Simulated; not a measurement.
# Ru9Mn3, a composed functional: a self-consistent calculation at fixed positions

Program: an electronic-structure code (development build), plane waves with its own PAW datasets. The cell is a known structure type with other elements put in, at an estimated volume. It was generated, and needn't be a real material.

## Input

Lengths are in Å, energies in eV and positions fractional. Keys for the starting density, mixing and convergence are left out.

```yaml
crystal:
  lattice:
    - [2.366395, 4.098712, 0.0]
    - [-2.366395, 4.098712, 0.0]
    - [0.0, -2.732474, 7.819391]
  atoms:
    - { symbol: Ru, position: [0.58319, 0.08136, 0.24774] }
    - { symbol: Ru, position: [0.58319, 0.58319, 0.24774] }
    - { symbol: Ru, position: [0.08136, 0.58319, 0.24774] }
    - { symbol: Ru, position: [0.41681, 0.91864, 0.75226] }
    - { symbol: Ru, position: [0.91864, 0.41681, 0.75226] }
    - { symbol: Ru, position: [0.41681, 0.41681, 0.75226] }
    - { symbol: Ru, position: [0.33332, 0.33332, 0.99996] }
    - { symbol: Ru, position: [0.66668, 0.66668, 4.0e-05] }
    - { symbol: Mn, position: [0.13933, 0.13933, 0.41799] }
    - { symbol: Mn, position: [0.86067, 0.86067, 0.58201] }
    - { symbol: Mn, position: [0.0, 0.0, 0.0] }
    - { symbol: Ru, position: [0.5, 0.5, 0.5] }
kpoints:
  mp_grid: { grid: [5, 5, 3], shift: [0.0, 0.0, 0.5] }
magnetization:
  spin_polarized: false
scf:
  occupations: { method: fermi_dirac }
  lower_state_search: "off"
hamiltonian:
  pseudopotentials: { kind: paw }
  xc: { exchange: r2scan, correlation: pbesol }
basis:
  ecutwfc: 500
```

## Result

- Free energy: -64792.9735 eV per cell, -5399.4145 eV per atom (its zero depends on the PAW datasets)
- Energy extrapolated to zero smearing: -64792.6773 eV per cell
- Valence electrons: 189
- k-points at the start of the run: 24
- Spin: not polarised

Electrons near each atom are the smooth valence density's integral over a sphere (radii in Å: Ru 1.40, Mn 1.40). The spheres may overlap, only waves up to 11 Å⁻¹ are summed, and the values aren't ionic charges.

| Atom | Electrons |
|---|---|
| Ru 1 | 16.26 |
| Ru 2 | 16.26 |
| Ru 3 | 16.26 |
| Ru 4 | 16.26 |
| Ru 5 | 16.26 |
| Ru 6 | 16.26 |
| Ru 7 | 16.24 |
| Ru 8 | 16.24 |
| Mn 9 | 14.55 |
| Mn 10 | 14.55 |
| Mn 11 | 14.44 |
| Ru 12 | 15.97 |

Long-wave Fourier components of the smooth valence density, as its integral over the cell times exp(-iG·r), in electrons:

| h k l | d, Å | Re | Im |
|---|---|---|---|
| 0 0 1 | 7.819 | 5.53 | 0.00 |
| 0 1 0 | 4.037 | -16.9 | 0.00 |
| 1 1 -1 | 4.037 | -16.9 | 0.00 |
| 1 0 0 | 4.037 | -16.9 | 0.00 |
| 0 0 2 | 3.910 | -10.9 | 0.00 |
| 1 1 0 | 3.869 | -4.52 | 0.00 |
| 0 1 -1 | 3.869 | -4.52 | 0.00 |
| 1 0 -1 | 3.869 | -4.52 | 0.00 |
| 1 1 -2 | 3.360 | 0.82 | 0.00 |
| 0 1 1 | 3.360 | 0.82 | 0.00 |
| 1 0 1 | 3.360 | 0.82 | 0.00 |
| 0 1 -2 | 3.087 | 0.53 | 0.00 |
| 1 1 1 | 3.087 | 0.53 | 0.00 |
| 1 0 -2 | 3.087 | 0.53 | 0.00 |

This state isn't known to be the ground state.
